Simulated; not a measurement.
# Ag4Ta2Se8K2, r2SCAN: a self-consistent calculation at fixed positions

Program: an electronic-structure code (development build), plane waves with its own PAW datasets. The cell is a slab in vacuum. It was generated, and needn't be a real material.

## Input

Lengths are in Å, energies in eV and positions fractional. Keys for the starting density, mixing and convergence are left out.

```yaml
crystal:
  lattice:
    - [7.908574, 0.0, 0.0]
    - [0.012701, 5.86714, 0.0]
    - [0.0, 0.0, 20.829002]
  atoms:
    - { symbol: Ag, position: [0.77608, 0.994339, 0.167097] }
    - { symbol: Ag, position: [0.241459, 0.494381, 0.41988] }
    - { symbol: Ta, position: [0.771246, 0.472973, 0.145046] }
    - { symbol: Ta, position: [0.235879, 0.913529, 0.421708] }
    - { symbol: Se, position: [0.788159, 0.721388, 0.252877] }
    - { symbol: Se, position: [0.272566, 0.249418, 0.324269] }
    - { symbol: K, position: [0.717357, 0.26474, 0.346352] }
    - { symbol: K, position: [0.259061, 0.661463, 0.211085] }
    - { symbol: Se, position: [0.755597, 0.703091, 0.050807] }
    - { symbol: Se, position: [0.247828, 0.716759, 0.060303] }
    - { symbol: Ag, position: [0.969063, 0.441504, 0.046798] }
    - { symbol: Ag, position: [0.501129, 0.415801, 0.049514] }
    - { symbol: Se, position: [0.038014, 0.215689, 0.166676] }
    - { symbol: Se, position: [0.963539, 0.784051, 0.408036] }
    - { symbol: Se, position: [0.521979, 0.206785, 0.15685] }
    - { symbol: Se, position: [0.491248, 0.705517, 0.412964] }
kpoints:
  mp_grid: { grid: [3, 3, 1], shift: [0.5, 0.0, 0.0] }
magnetization:
  spin_polarized: false
scf:
  occupations: { method: gaussian, width: 0.0115 }
  lower_state_search: "off"
hamiltonian:
  pseudopotentials: { kind: paw }
  xc: r2scan
basis:
  ecutwfc: 500
```

## Result

- Free energy: -97216.5056 eV per cell, -6076.0316 eV per atom (its zero depends on the PAW datasets)
- Energy extrapolated to zero smearing: -97216.5040 eV per cell
- Valence electrons: 248
- k-points at the start of the run: 5
- Spin: not polarised

Electrons near each atom are the smooth valence density's integral over a sphere (radii in Å: Ag 1.40, Ta 1.40, Se 1.40, K 1.40). The spheres may overlap, only waves up to 11 Å⁻¹ are summed, and the values aren't ionic charges.

| Atom | Electrons |
|---|---|
| Ag 1 | 18.38 |
| Ag 2 | 18.33 |
| Ta 3 | 11.20 |
| Ta 4 | 11.21 |
| Se 5 | 15.07 |
| Se 6 | 14.96 |
| K 7 | 7.78 |
| K 8 | 7.81 |
| Se 9 | 15.30 |
| Se 10 | 14.85 |
| Ag 11 | 18.17 |
| Ag 12 | 18.02 |
| Se 13 | 15.03 |
| Se 14 | 15.14 |
| Se 15 | 15.18 |
| Se 16 | 15.25 |

Long-wave Fourier components of the smooth valence density, as its integral over the cell times exp(-iG·r), in electrons:

| h k l | d, Å | Re | Im |
|---|---|---|---|
| 0 0 1 | 20.829 | 34.8 | -153 |
| 0 0 2 | 10.415 | 22.4 | -25.5 |
| 1 0 0 | 7.909 | 5.53 | 3.72 |
| 1 0 1 | 7.394 | 12.7 | 36.7 |
| 1 0 -1 | 7.394 | -7.90 | 46.4 |
| 0 0 3 | 6.943 | -1.72 | -96.4 |
| 1 0 2 | 6.298 | 42.1 | -25.7 |
| 1 0 -2 | 6.298 | -49.9 | -18.4 |
| 0 1 0 | 5.867 | -39.9 | 15.8 |
| 0 1 1 | 5.647 | -23.3 | -8.65 |
| 0 1 -1 | 5.647 | -21.4 | -29.0 |
| 1 0 3 | 5.218 | -27.8 | -14.9 |
| 1 0 -3 | 5.218 | 18.0 | -22.9 |
| 0 0 4 | 5.207 | -37.0 | 15.6 |

This state isn't known to be the ground state.
